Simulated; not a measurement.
# Nb8O24K8, PBE +U: a self-consistent calculation at fixed positions

Program: an electronic-structure code (development build), plane waves with its own PAW datasets. The cell is a crystal's, with a point defect. It was generated, and needn't be a real material.

## Input

Lengths are in Å, energies in eV and positions fractional. Keys for the starting density, mixing and convergence are left out.

```yaml
crystal:
  lattice:
    - [8.14625863, 0.0, 0.0]
    - [0.0, 8.14625863, 0.0]
    - [0.0, 0.0, 8.14625863]
  atoms:
    - { symbol: Nb, position: [0.0, 0.0, 0.0] }
    - { symbol: Nb, position: [0.0, 0.0, 0.5] }
    - { symbol: Nb, position: [0.0, 0.5, 0.0] }
    - { symbol: Nb, position: [0.0, 0.5, 0.5] }
    - { symbol: Nb, position: [0.5, 0.0, 0.0] }
    - { symbol: Nb, position: [0.5, 0.0, 0.5] }
    - { symbol: Nb, position: [0.5, 0.5, 0.011068202] }
    - { symbol: Nb, position: [0.5, 0.5, 0.488931798] }
    - { symbol: O, position: [0.25, 0.0, 0.0] }
    - { symbol: O, position: [0.25, 0.0, 0.5] }
    - { symbol: O, position: [0.25, 0.5, 0.0] }
    - { symbol: O, position: [0.25, 0.5, 0.5] }
    - { symbol: O, position: [0.75, 0.0, 0.0] }
    - { symbol: O, position: [0.75, 0.0, 0.5] }
    - { symbol: O, position: [0.75, 0.5, 0.0] }
    - { symbol: O, position: [0.75, 0.5, 0.5] }
    - { symbol: O, position: [0.0, 0.25, 0.0] }
    - { symbol: O, position: [0.0, 0.25, 0.5] }
    - { symbol: O, position: [0.0, 0.75, 0.0] }
    - { symbol: O, position: [0.0, 0.75, 0.5] }
    - { symbol: O, position: [0.5, 0.25, 0.0] }
    - { symbol: O, position: [0.5, 0.25, 0.5] }
    - { symbol: O, position: [0.5, 0.75, 0.0] }
    - { symbol: O, position: [0.5, 0.75, 0.5] }
    - { symbol: O, position: [0.0, 0.0, 0.25] }
    - { symbol: O, position: [0.0, 0.0, 0.75] }
    - { symbol: O, position: [0.0, 0.5, 0.25] }
    - { symbol: O, position: [0.0, 0.5, 0.75] }
    - { symbol: O, position: [0.5, 0.0, 0.25] }
    - { symbol: O, position: [0.5, 0.0, 0.75] }
    - { symbol: O, position: [0.5, 0.5, 0.25] }
    - { symbol: O, position: [0.5, 0.5, 0.75], spin: 1.0 }
    - { symbol: K, position: [0.25, 0.25, 0.25] }
    - { symbol: K, position: [0.25, 0.25, 0.75] }
    - { symbol: K, position: [0.25, 0.75, 0.25] }
    - { symbol: K, position: [0.25, 0.75, 0.75] }
    - { symbol: K, position: [0.75, 0.25, 0.25] }
    - { symbol: K, position: [0.75, 0.25, 0.75] }
    - { symbol: K, position: [0.75, 0.75, 0.25] }
    - { symbol: K, position: [0.75, 0.75, 0.75] }
kpoints:
  mp_grid: { grid: [3, 3, 3], shift: [0.0, 0.0, 0.0] }
magnetization:
  spin_polarized: true
scf:
  occupations: { method: fermi_dirac, width: 0.0235 }
hamiltonian:
  pseudopotentials: { kind: paw }
  xc: pbe
  hubbard:
    projectors: all-electron-ortho-atomic
    sites: [{ species: O, l: p, u_eff: 7.71 }]
basis:
  ecutwfc: 420
total_charge: 1
```

## Result

- Free energy: -62312.0310 eV per cell, -1557.8008 eV per atom (its zero depends on the PAW datasets)
- Energy extrapolated to zero smearing: -62312.0310 eV per cell
- Valence electrons: 319
- k-points at the start of the run: 14 (the crystal's symmetry wasn't imposed)
- Spin: collinear

Electrons near each atom are the smooth valence density's integral over a sphere (radii in Å: Nb 1.40, O 0.95, K 1.40). The spheres may overlap, only waves up to 11 Å⁻¹ are summed, and the values aren't ionic charges. The spin moments are the program's own, from other spheres that don't overlap.

| Atom | Electrons | Spin moment, μB |
|---|---|---|
| Nb 1 | 11.37 | 0.00 |
| Nb 2 | 11.37 | 0.00 |
| Nb 3 | 11.37 | 0.00 |
| Nb 4 | 11.37 | 0.00 |
| Nb 5 | 11.37 | -0.01 |
| Nb 6 | 11.37 | -0.01 |
| Nb 7 | 11.43 | -0.02 |
| Nb 8 | 11.43 | -0.02 |
| O 9 | 5.80 | 0.00 |
| O 10 | 5.80 | 0.00 |
| O 11 | 5.80 | 0.00 |
| O 12 | 5.80 | 0.00 |
| O 13 | 5.80 | 0.00 |
| O 14 | 5.80 | 0.00 |
| O 15 | 5.80 | 0.00 |
| O 16 | 5.80 | 0.00 |
| O 17 | 5.80 | 0.00 |
| O 18 | 5.80 | 0.00 |
| O 19 | 5.80 | 0.00 |
| O 20 | 5.80 | 0.00 |
| O 21 | 5.79 | 0.03 |
| O 22 | 5.79 | 0.03 |
| O 23 | 5.79 | 0.03 |
| O 24 | 5.79 | 0.03 |
| O 25 | 5.80 | 0.00 |
| O 26 | 5.80 | 0.00 |
| O 27 | 5.80 | 0.00 |
| O 28 | 5.80 | 0.00 |
| O 29 | 5.80 | 0.01 |
| O 30 | 5.80 | 0.01 |
| O 31 | 5.86 | -0.01 |
| O 32 | 5.54 | 0.82 |
| K 33 | 7.89 | 0.00 |
| K 34 | 7.88 | 0.00 |
| K 35 | 7.89 | 0.00 |
| K 36 | 7.88 | 0.00 |
| K 37 | 7.89 | 0.00 |
| K 38 | 7.88 | 0.00 |
| K 39 | 7.89 | 0.00 |
| K 40 | 7.88 | 0.00 |

Long-wave Fourier components of the smooth valence density, as its integral over the cell times exp(-iG·r), in electrons:

| h k l | d, Å | Re | Im |
|---|---|---|---|
| 0 0 1 | 8.146 | 0.00 | -1.72 |
| 0 1 0 | 8.146 | 0.26 | 0.00 |
| 1 0 0 | 8.146 | 0.33 | 0.00 |
| 0 1 1 | 5.760 | 0.00 | 1.58 |
| 0 1 -1 | 5.760 | 0.00 | -1.58 |
| 1 0 1 | 5.760 | 0.00 | 1.60 |
| 1 0 -1 | 5.760 | 0.00 | -1.60 |
| 1 1 0 | 5.760 | -0.26 | 0.00 |
| 1 -1 0 | 5.760 | -0.26 | 0.00 |
| 1 1 1 | 4.703 | 0.00 | -1.48 |
| 1 1 -1 | 4.703 | 0.00 | 1.48 |
| 1 -1 1 | 4.703 | 0.00 | -1.48 |
| 1 -1 -1 | 4.703 | 0.00 | 1.48 |
| 0 0 2 | 4.073 | 58.7 | 0.00 |

This state isn't known to be the ground state.
